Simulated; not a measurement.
# S4Sr6Pd2, PBE +U: a self-consistent calculation at fixed positions

Program: an electronic-structure code (development build), plane waves with its own PAW datasets. The cell is a known structure type with other elements put in, at an estimated volume. It was generated, and needn't be a real material.

## Input

Lengths are in Å, energies in eV and positions fractional. Keys for the starting density, mixing and convergence are left out.

```yaml
crystal:
  lattice:
    - [4.051509, 2.339139, 5.907274]
    - [-4.051509, 2.339139, 5.907274]
    - [0.0, -4.678279, 5.907274]
  atoms:
    - { symbol: S, position: [0.138, 0.138, 0.138] }
    - { symbol: S, position: [0.362, 0.362, 0.362] }
    - { symbol: S, position: [0.862, 0.862, 0.862] }
    - { symbol: S, position: [0.638, 0.638, 0.638] }
    - { symbol: Sr, position: [0.97, 0.53, 0.25] }
    - { symbol: Sr, position: [0.25, 0.97, 0.53] }
    - { symbol: Sr, position: [0.53, 0.25, 0.97] }
    - { symbol: Sr, position: [0.03, 0.47, 0.75] }
    - { symbol: Sr, position: [0.75, 0.03, 0.47] }
    - { symbol: Sr, position: [0.47, 0.75, 0.03] }
    - { symbol: Pd, position: [0.0, 0.0, 0.0], spin: 1.0 }
    - { symbol: Pd, position: [0.5, 0.5, 0.5], spin: 1.0 }
kpoints:
  mp_grid: { grid: [3, 3, 3], shift: [0.0, 0.0, 0.0] }
magnetization:
  spin_polarized: true
scf:
  occupations: { method: gaussian, width: 0.0101 }
hamiltonian:
  pseudopotentials: { kind: paw }
  xc: pbe
  hubbard:
    sites: [{ species: Pd, l: d, u_eff: 2.51 }]
    projectors: all-electron-ortho-atomic
basis:
  ecutwfc: 420
```

## Result

- Free energy: -38832.6376 eV per cell, -3236.0531 eV per atom (its zero depends on the PAW datasets)
- Energy extrapolated to zero smearing: -38832.6376 eV per cell
- Valence electrons: 120
- k-points at the start of the run: 6
- Spin: collinear
- Total spin moment of the cell: about 3.0 μB

Electrons near each atom are the smooth valence density's integral over a sphere (radii in Å: S 1.32, Sr 1.40, Pd 1.40). The spheres may overlap, only waves up to 11 Å⁻¹ are summed, and the values aren't ionic charges. The spin moments are the program's own, from other spheres that don't overlap.

| Atom | Electrons | Spin moment, μB |
|---|---|---|
| S 1 | 5.36 | 0.01 |
| S 2 | 5.36 | 0.01 |
| S 3 | 5.36 | 0.01 |
| S 4 | 5.36 | 0.01 |
| Sr 5 | 8.05 | 0.10 |
| Sr 6 | 8.05 | 0.10 |
| Sr 7 | 8.05 | 0.10 |
| Sr 8 | 8.05 | 0.10 |
| Sr 9 | 8.05 | 0.10 |
| Sr 10 | 8.05 | 0.10 |
| Pd 11 | 17.31 | 0.00 |
| Pd 12 | 17.31 | 0.00 |

Long-wave Fourier components of the smooth valence density, as its integral over the cell times exp(-iG·r), in electrons:

| h k l | d, Å | Re | Im |
|---|---|---|---|
| 1 1 0 | 5.501 | 19.0 | 0.00 |
| 0 1 1 | 5.501 | 19.0 | 0.00 |
| 1 0 1 | 5.501 | 19.0 | 0.00 |
| 0 1 -1 | 4.051 | 27.7 | 0.00 |
| 1 0 -1 | 4.051 | 27.7 | 0.00 |
| 1 -1 0 | 4.051 | 27.7 | 0.00 |
| 1 2 1 | 3.746 | 20.7 | 0.00 |
| 2 1 1 | 3.746 | 20.7 | 0.00 |
| 1 1 2 | 3.746 | 20.7 | 0.00 |
| 0 1 2 | 3.341 | 24.2 | 0.00 |
| 0 2 1 | 3.341 | -24.2 | 0.00 |
| 1 0 2 | 3.341 | -24.2 | 0.00 |
| 1 2 0 | 3.341 | 24.2 | 0.00 |
| 2 0 1 | 3.341 | 24.2 | 0.00 |

This state isn't known to be the ground state.
